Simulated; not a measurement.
# OsF5K, a composed functional: a self-consistent calculation at fixed positions

Program: an electronic-structure code (development build), plane waves with its own PAW datasets. The cell is a crystal's, with a point defect. It was generated, and needn't be a real material.

## Input

Lengths are in Å, energies in eV and positions fractional. Keys for the starting density, mixing and convergence are left out.

```yaml
crystal:
  lattice:
    - [4.913624, 0.044174, -0.109777]
    - [-0.570311, 5.02792, 0.10034]
    - [-0.728199, -0.638763, 5.023851]
  atoms:
    - { symbol: Os, position: [0.033042, 0.993244, 0.005415] }
    - { symbol: F, position: [0.709718, 0.789211, 0.078887] }
    - { symbol: F, position: [0.113125, 0.719129, 0.75884] }
    - { symbol: F, position: [0.806663, 0.136988, 0.745041] }
    - { symbol: F, position: [0.916079, 0.298172, 0.246842] }
    - { symbol: F, position: [0.237113, 0.941404, 0.281404] }
    - { symbol: K, position: [0.522982, 0.494277, 0.50913] }
kpoints:
  mp_grid: { grid: [4, 4, 4], shift: [0.5, 0.5, 0.0] }
magnetization:
  spin_polarized: false
scf:
  occupations: { method: cold, width: 0.02 }
  lower_state_search: "off"
hamiltonian:
  pseudopotentials: { kind: paw }
  xc:
    exchange: { pbe: { weight: 1.0, kappa: 0.945, mu: 0.2047 } }
    correlation: pbesol
basis:
  ecutwfc: 420
```

## Result

- Free energy: -16961.4308 eV per cell, -2423.0615 eV per atom (its zero depends on the PAW datasets)
- Energy extrapolated to zero smearing: -16961.4318 eV per cell
- Valence electrons: 60
- k-points at the start of the run: 32
- Spin: not polarised

Electrons near each atom are the smooth valence density's integral over a sphere (radii in Å: Os 1.40, F 0.96, K 1.40). The spheres may overlap, only waves up to 11 Å⁻¹ are summed, and the values aren't ionic charges.

| Atom | Electrons |
|---|---|
| Os 1 | 16.15 |
| F 2 | 6.70 |
| F 3 | 6.71 |
| F 4 | 6.77 |
| F 5 | 6.67 |
| F 6 | 6.94 |
| K 7 | 7.79 |

Long-wave Fourier components of the smooth valence density, as its integral over the cell times exp(-iG·r), in electrons:

| h k l | d, Å | Re | Im |
|---|---|---|---|
| 0 0 1 | 5.017 | 10.2 | -2.99 |
| 0 1 0 | 5.004 | 14.0 | 4.09 |
| 1 0 0 | 4.812 | 16.9 | 3.54 |
| 1 0 -1 | 3.826 | 17.2 | 2.01 |
| 0 1 -1 | 3.751 | 18.8 | 8.06 |
| 1 -1 0 | 3.699 | 7.49 | -0.80 |
| 0 1 1 | 3.366 | 13.2 | 3.36 |
| 1 1 0 | 3.276 | 21.1 | -6.02 |
| 1 0 1 | 3.202 | 11.8 | 3.86 |
| 1 -1 -1 | 3.060 | 9.65 | 5.49 |
| 1 1 -1 | 3.019 | 15.2 | -6.89 |
| 1 -1 1 | 2.901 | 6.20 | -1.86 |
| 1 1 1 | 2.531 | -16.7 | 6.36 |
| 0 0 2 | 2.508 | -4.96 | -3.12 |

This state isn't known to be the ground state.
